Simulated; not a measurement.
# Li3LaTlBi, RPBE: a self-consistent calculation at fixed positions

Program: an electronic-structure code (development build), plane waves with its own PAW datasets. The cell is a crystal's, with a point defect. It was generated, and needn't be a real material.

## Input

Lengths are in Å, energies in eV and positions fractional. Keys for the starting density, mixing and convergence are left out.

```yaml
crystal:
  lattice:
    - [4.476277, -0.07718, -0.026089]
    - [-2.304979, 3.900211, 0.073948]
    - [-0.041862, 0.112843, 7.412431]
  atoms:
    - { symbol: Li, position: [0.309869, 0.697155, 0.637349] }
    - { symbol: Li, position: [0.692963, 0.342312, 0.355437] }
    - { symbol: Li, position: [0.032026, 0.980612, 0.494633] }
    - { symbol: La, position: [0.005846, 0.968053, 0.979467] }
    - { symbol: Tl, position: [0.331688, 0.688651, 0.267206] }
    - { symbol: Bi, position: [0.657903, 0.347461, 0.744036] }
kpoints:
  mp_grid: { grid: [5, 5, 3], shift: [0.5, 0.0, 0.5] }
magnetization:
  spin_polarized: false
scf:
  occupations: { method: fermi_dirac }
  lower_state_search: "off"
hamiltonian:
  pseudopotentials: { kind: paw }
  xc: rpbe
basis:
  ecutwfc: 420
```

## Result

- Free energy: -30749.1095 eV per cell, -5124.8516 eV per atom (its zero depends on the PAW datasets)
- Energy extrapolated to zero smearing: -30749.0612 eV per cell
- Valence electrons: 48
- k-points at the start of the run: 38
- Spin: not polarised

Electrons near each atom are the smooth valence density's integral over a sphere (radii in Å: Li 1.40, La 1.40, Tl 1.40, Bi 1.40). The spheres may overlap, only waves up to 11 Å⁻¹ are summed, and the values aren't ionic charges.

| Atom | Electrons |
|---|---|
| Li 1 | 2.98 |
| Li 2 | 2.90 |
| Li 3 | 2.69 |
| La 4 | 8.27 |
| Tl 5 | 11.44 |
| Bi 6 | 13.13 |

Long-wave Fourier components of the smooth valence density, as its integral over the cell times exp(-iG·r), in electrons:

| h k l | d, Å | Re | Im |
|---|---|---|---|
| 0 0 1 | 7.409 | 1.17 | 2.80 |
| 1 -1 0 | 3.929 | -4.51 | -4.94 |
| 0 1 0 | 3.858 | -3.21 | 1.54 |
| 1 0 0 | 3.814 | -3.51 | 0.14 |
| 0 0 2 | 3.705 | -11.4 | 2.58 |
| 1 -1 -1 | 3.508 | -7.31 | -2.62 |
| 0 1 1 | 3.466 | 16.3 | -1.36 |
| 1 -1 1 | 3.436 | 17.7 | 1.14 |
| 1 0 1 | 3.400 | -7.06 | 0.17 |
| 1 0 -1 | 3.383 | 15.6 | 1.30 |
| 0 1 -1 | 3.380 | -7.33 | 1.34 |
| 1 -1 -2 | 2.730 | 10.3 | 0.05 |
| 0 1 2 | 2.714 | 12.6 | 1.56 |
| 1 0 2 | 2.666 | 9.98 | -0.61 |

This state isn't known to be the ground state.
